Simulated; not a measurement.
# Se3Sc3Fe2Cl2O2, a composed functional: a self-consistent calculation at fixed positions

Program: an electronic-structure code (development build), plane waves with its own PAW datasets. The cell is a stack of two films. It was generated, and needn't be a real material.

## Input

Lengths are in Å, energies in eV and positions fractional. Keys for the starting density, mixing and convergence are left out.

```yaml
crystal:
  lattice:
    - [3.809388, -0.056724, -0.019322]
    - [1.009744, -3.375513, 0.002505]
    - [-0.090591, -0.03976, 18.301282]
  atoms:
    - { symbol: Se, position: [0.151901, 0.486564, 0.041889] }
    - { symbol: Se, position: [0.427234, 0.871414, 0.218265] }
    - { symbol: Se, position: [0.772192, 0.201234, 0.401902] }
    - { symbol: Sc, position: [0.814954, 0.184546, 0.14484] }
    - { symbol: Sc, position: [0.125608, 0.474713, 0.309172] }
    - { symbol: Sc, position: [0.399472, 0.922267, 0.495598] }
    - { symbol: Fe, position: [0.542205, 0.220424, 0.806209], spin: -4.0 }
    - { symbol: Fe, position: [0.976895, 0.713054, 0.708287], spin: 4.0 }
    - { symbol: Cl, position: [0.516607, 0.738792, 0.894666] }
    - { symbol: Cl, position: [0.041443, 0.216011, 0.610303] }
    - { symbol: O, position: [0.533228, 0.740879, 0.734377] }
    - { symbol: O, position: [0.045821, 0.195955, 0.778645] }
kpoints:
  mp_grid: { grid: [5, 5, 1], shift: [0.5, 0.0, 0.0] }
magnetization:
  spin_polarized: true
scf:
  occupations: { method: cold, width: 0.0242 }
hamiltonian:
  pseudopotentials: { kind: paw }
  xc:
    exchange: { pbe: { weight: 1.0, kappa: 0.465, mu: 0.1826 } }
    correlation: { pbe: { weight: 1.0, beta: 0.0871 } }
basis:
  ecutwfc: 420
```

## Result

- Free energy: -34854.3860 eV per cell, -2904.5322 eV per atom (its zero depends on the PAW datasets)
- Energy extrapolated to zero smearing: -34854.3859 eV per cell
- Valence electrons: 139
- k-points at the start of the run: 13
- Spin: collinear
- Total spin moment of the cell: about -0.4 μB

Electrons near each atom are the smooth valence density's integral over a sphere (radii in Å: Se 1.40, Sc 1.40, Fe 1.40, Cl 1.28, O 0.95). The spheres may overlap, only waves up to 11 Å⁻¹ are summed, and the values aren't ionic charges. The spin moments are the program's own, from other spheres that don't overlap.

| Atom | Electrons | Spin moment, μB |
|---|---|---|
| Se 1 | 14.78 | 0.01 |
| Se 2 | 15.28 | 0.00 |
| Se 3 | 15.16 | 0.00 |
| Sc 4 | 9.60 | 0.00 |
| Sc 5 | 9.61 | 0.03 |
| Sc 6 | 9.45 | -0.04 |
| Fe 7 | 15.59 | -3.33 |
| Fe 8 | 15.91 | 2.81 |
| Cl 9 | 6.20 | -0.17 |
| Cl 10 | 6.23 | 0.05 |
| O 11 | 5.68 | 0.13 |
| O 12 | 5.61 | -0.06 |

Long-wave Fourier components of the smooth valence density, as its integral over the cell times exp(-iG·r), in electrons:

| h k l | d, Å | Re | Im |
|---|---|---|---|
| 0 0 1 | 18.300 | -0.51 | 2.94 |
| 0 0 2 | 9.150 | -28.8 | 1.57 |
| 0 0 3 | 6.100 | -6.48 | -29.5 |
| 0 0 4 | 4.575 | 15.4 | 0.52 |
| 0 0 5 | 3.660 | 11.4 | -4.92 |
| 1 0 0 | 3.633 | 0.17 | -2.05 |
| 1 0 -1 | 3.571 | 0.97 | -10.2 |
| 1 0 1 | 3.556 | -8.12 | -6.96 |
| 1 0 -2 | 3.389 | 14.8 | 10.8 |
| 1 0 2 | 3.364 | -5.17 | -21.4 |
| 0 1 0 | 3.360 | 3.31 | -7.64 |
| 0 1 1 | 3.308 | -18.2 | -0.84 |
| 0 1 -1 | 3.302 | -8.45 | 2.86 |
| 0 1 2 | 3.159 | 9.45 | -6.45 |

This state isn't known to be the ground state.
